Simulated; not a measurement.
# Ho2Si4Mn4, r2SCAN: a self-consistent calculation at fixed positions

Program: an electronic-structure code (development build), plane waves with its own PAW datasets. The cell is strained, with displaced atoms. It was generated, and needn't be a real material.

## Input

Lengths are in Å, energies in eV and positions fractional. Keys for the starting density, mixing and convergence are left out.

```yaml
crystal:
  lattice:
    - [0.012945, 7.824921, 0.030705]
    - [3.934212, 0.006473, -0.008524]
    - [1.981708, 1.938996, -5.221112]
  atoms:
    - { symbol: Ho, position: [0.008592, 0.010616, 0.997755], spin: 4.0 }
    - { symbol: Ho, position: [0.501529, 0.001536, 0.007327], spin: 4.0 }
    - { symbol: Si, position: [0.197287, 0.364587, 0.27057] }
    - { symbol: Si, position: [0.688401, 0.356332, 0.259326] }
    - { symbol: Si, position: [0.307685, 0.599001, 0.74668] }
    - { symbol: Si, position: [0.810866, 0.629409, 0.758657] }
    - { symbol: Mn, position: [0.375108, 0.268239, 0.484302], spin: 4.5 }
    - { symbol: Mn, position: [0.888768, 0.238155, 0.505824], spin: 4.5 }
    - { symbol: Mn, position: [0.124428, 0.749578, 0.524782], spin: 4.5 }
    - { symbol: Mn, position: [0.640386, 0.750869, 0.504222], spin: 4.5 }
kpoints:
  mp_grid: { grid: [3, 5, 4], shift: [0.0, 0.5, 0.0] }
magnetization:
  spin_polarized: true
scf:
  occupations: { method: fermi_dirac, width: 0.1383 }
hamiltonian:
  pseudopotentials: { kind: paw }
  xc: r2scan
basis:
  ecutwfc: 500
```

## Result

- Free energy: -40841.4727 eV per cell, -4084.1473 eV per atom (its zero depends on the PAW datasets)
- Energy extrapolated to zero smearing: -40841.2727 eV per cell
- Valence electrons: 118
- k-points at the start of the run: 31
- Spin: collinear
- Total spin moment of the cell: about 16.5 μB

Electrons near each atom are the smooth valence density's integral over a sphere (radii in Å: Ho 1.40, Si 1.40, Mn 1.40). The spheres may overlap, only waves up to 11 Å⁻¹ are summed, and the values aren't ionic charges. The spin moments are the program's own, from other spheres that don't overlap.

| Atom | Electrons | Spin moment, μB |
|---|---|---|
| Ho 1 | 18.77 | 3.89 |
| Ho 2 | 18.76 | 3.88 |
| Si 3 | 3.96 | -0.08 |
| Si 4 | 3.77 | -0.10 |
| Si 5 | 3.80 | -0.09 |
| Si 6 | 3.85 | -0.10 |
| Mn 7 | 14.98 | 1.96 |
| Mn 8 | 14.81 | 2.37 |
| Mn 9 | 14.97 | 2.04 |
| Mn 10 | 14.79 | 2.38 |

Long-wave Fourier components of the smooth valence density, as the integral over the cell of the density times exp(-iG·r), in electrons:

| h k l | d, Å | Re | Im |
|---|---|---|---|
| 1 0 0 | 7.347 | 1.72 | -0.89 |
| 0 0 1 | 5.224 | -17.6 | 1.04 |
| 1 0 1 | 5.183 | -1.71 | 3.19 |
| 1 0 -1 | 3.699 | -1.44 | -3.89 |
| 0 1 1 | 3.687 | 23.2 | -1.63 |
| 0 1 0 | 3.676 | 25.1 | -1.48 |
| 2 0 0 | 3.673 | 25.0 | -1.82 |
| 2 0 1 | 3.655 | 28.8 | -2.22 |
| 1 1 1 | 3.471 | -0.07 | -0.52 |
| 1 -1 0 | 3.458 | 3.25 | 1.64 |
| 1 -1 -1 | 3.144 | -2.81 | -0.39 |
| 1 1 0 | 3.141 | -0.14 | 0.65 |
| 1 0 2 | 2.782 | 1.33 | -2.21 |
| 2 1 1 | 2.779 | -10.7 | 2.28 |

A later search on this cell and these settings reached a state 3.5 meV per atom lower, so the state above isn't the ground state. An open f shell has many self-consistent states, and a run often ends in a higher one.
